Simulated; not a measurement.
# O6Si2Sc2, r2SCAN: a self-consistent calculation at fixed positions

Program: an electronic-structure code (development build), plane waves with its own PAW datasets. The cell is a known structure type with other elements put in, at an estimated volume. It was generated, and needn't be a real material.

## Input

Lengths are in Å, energies in eV and positions fractional. Keys for the starting density, mixing and convergence are left out.

```yaml
crystal:
  lattice:
    - [5.027354, 0.0, 0.0]
    - [-2.513677, 4.353818, 0.0]
    - [-2.513677, 1.451273, 5.386649]
  atoms:
    - { symbol: O, position: [0.96038, 0.75, 0.75] }
    - { symbol: O, position: [0.25, 0.46038, 0.75] }
    - { symbol: O, position: [0.53962, 0.03962, 0.75] }
    - { symbol: O, position: [0.03962, 0.25, 0.25] }
    - { symbol: O, position: [0.75, 0.53962, 0.25] }
    - { symbol: O, position: [0.46038, 0.96038, 0.25] }
    - { symbol: Si, position: [0.25, 0.75, 0.75] }
    - { symbol: Si, position: [0.75, 0.25, 0.25] }
    - { symbol: Sc, position: [0.0, 0.0, 0.0] }
    - { symbol: Sc, position: [0.5, 0.5, 0.5] }
kpoints:
  mp_grid: { grid: [4, 4, 4], shift: [0.0, 0.0, 0.5] }
magnetization:
  spin_polarized: false
scf:
  occupations: { method: gaussian, width: 0.1019 }
  lower_state_search: "off"
hamiltonian:
  pseudopotentials: { kind: paw }
  xc: r2scan
basis:
  ecutwfc: 500
```

## Result

- Free energy: -8978.5876 eV per cell, -897.8588 eV per atom (its zero depends on the PAW datasets)
- Energy extrapolated to zero smearing: -8978.5556 eV per cell
- Valence electrons: 66
- k-points at the start of the run: 10
- Spin: not polarised

Electrons near each atom are the smooth valence density's integral over a sphere (radii in Å: O 0.95, Si 1.40, Sc 1.40). The spheres may overlap, only waves up to 11 Å⁻¹ are summed, and the values aren't ionic charges.

| Atom | Electrons |
|---|---|
| O 1 | 6.00 |
| O 2 | 6.00 |
| O 3 | 6.00 |
| O 4 | 6.00 |
| O 5 | 6.00 |
| O 6 | 6.00 |
| Si 7 | 8.85 |
| Si 8 | 8.85 |
| Sc 9 | 9.63 |
| Sc 10 | 9.63 |

Long-wave Fourier components of the smooth valence density, as its integral over the cell times exp(-iG·r), in electrons:

| h k l | d, Å | Re | Im |
|---|---|---|---|
| 1 0 -1 | 3.833 | 6.55 | 0.00 |
| 1 -1 0 | 3.833 | 6.55 | 0.00 |
| 0 1 1 | 3.833 | 6.55 | 0.00 |
| 0 1 -1 | 2.961 | 19.0 | 0.00 |
| 1 0 1 | 2.961 | 19.0 | 0.00 |
| 1 -1 -2 | 2.961 | 19.0 | 0.00 |
| 0 0 2 | 2.693 | -15.4 | 0.00 |
| 1 -2 -1 | 2.514 | 0.66 | 0.00 |
| 1 1 0 | 2.514 | 0.66 | 0.00 |
| 2 -1 -1 | 2.514 | 0.66 | 0.00 |
| 1 1 1 | 2.278 | -17.5 | 0.00 |
| 1 1 -1 | 2.278 | 17.5 | 0.00 |
| 1 -2 0 | 2.278 | -17.5 | 0.00 |
| 1 -2 -2 | 2.278 | 17.5 | 0.00 |

This state isn't known to be the ground state.
